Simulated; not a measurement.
# BaY2NiO5, r2SCAN: a self-consistent calculation at fixed positions

Program: an electronic-structure code (development build), plane waves with its own PAW datasets. The cell is strained, with displaced atoms. It was generated, and needn't be a real material.

## Input

Lengths are in Å, energies in eV and positions fractional. Keys for the starting density, mixing and convergence are left out.

```yaml
crystal:
  lattice:
    - [-0.052873, 5.892587, -0.057545]
    - [3.757358, -0.034518, -0.038298]
    - [1.909894, 2.985586, -5.626343]
  atoms:
    - { symbol: Ba, position: [0.50348, 0.024984, 0.991574] }
    - { symbol: "Y", position: [0.162874, 0.178593, 0.613838] }
    - { symbol: "Y", position: [0.797447, 0.813987, 0.401175] }
    - { symbol: Ni, position: [0.999793, 0.447813, 0.003058] }
    - { symbol: O, position: [0.3773, 0.63822, 0.708552] }
    - { symbol: O, position: [0.895033, 0.634254, 0.732693] }
    - { symbol: O, position: [0.624782, 0.360356, 0.279216] }
    - { symbol: O, position: [0.098818, 0.383587, 0.311343] }
    - { symbol: O, position: [0.957017, 0.976413, 0.005601] }
kpoints:
  mp_grid: { grid: [4, 5, 3], shift: [0.0, 0.0, 0.5] }
magnetization:
  spin_polarized: false
scf:
  occupations: { method: gaussian, width: 0.0297 }
  lower_state_search: "off"
hamiltonian:
  pseudopotentials: { kind: paw }
  xc: r2scan
basis:
  ecutwfc: 500
```

## Result

- Free energy: -22384.4252 eV per cell, -2487.1584 eV per atom (its zero depends on the PAW datasets)
- Energy extrapolated to zero smearing: -22384.4219 eV per cell
- Valence electrons: 80
- k-points at the start of the run: 31
- Spin: not polarised

Electrons near each atom are the smooth valence density's integral over a sphere (radii in Å: Ba 1.40, Y 1.40, Ni 1.38, O 0.95). The spheres may overlap, only waves up to 11 Å⁻¹ are summed, and the values aren't ionic charges.

| Atom | Electrons |
|---|---|
| Ba 1 | 7.39 |
| Y 2 | 9.08 |
| Y 3 | 8.95 |
| Ni 4 | 18.29 |
| O 5 | 5.68 |
| O 6 | 5.73 |
| O 7 | 5.66 |
| O 8 | 5.70 |
| O 9 | 5.86 |

Long-wave Fourier components of the smooth valence density, as its integral over the cell times exp(-iG·r), in electrons:

| h k l | d, Å | Re | Im |
|---|---|---|---|
| 0 0 1 | 5.577 | 10.5 | 0.76 |
| 1 0 1 | 5.253 | 19.7 | 2.47 |
| 1 0 0 | 5.166 | 22.5 | 2.69 |
| 0 1 1 | 3.582 | -12.6 | -3.66 |
| 0 1 0 | 3.538 | -12.8 | -4.18 |
| 1 -1 0 | 3.194 | -3.06 | 5.62 |
| 1 0 2 | 3.173 | 5.13 | 1.04 |
| 1 1 1 | 3.141 | -1.79 | -1.11 |
| 1 0 -1 | 3.116 | 3.48 | 1.08 |
| 2 0 1 | 2.946 | 12.7 | 4.70 |
| 0 0 2 | 2.788 | 7.37 | 0.77 |
| 1 -1 -1 | 2.780 | -18.0 | 1.13 |
| 1 1 2 | 2.770 | -20.2 | -5.61 |
| 1 -1 1 | 2.764 | -17.9 | 3.14 |

This state isn't known to be the ground state.
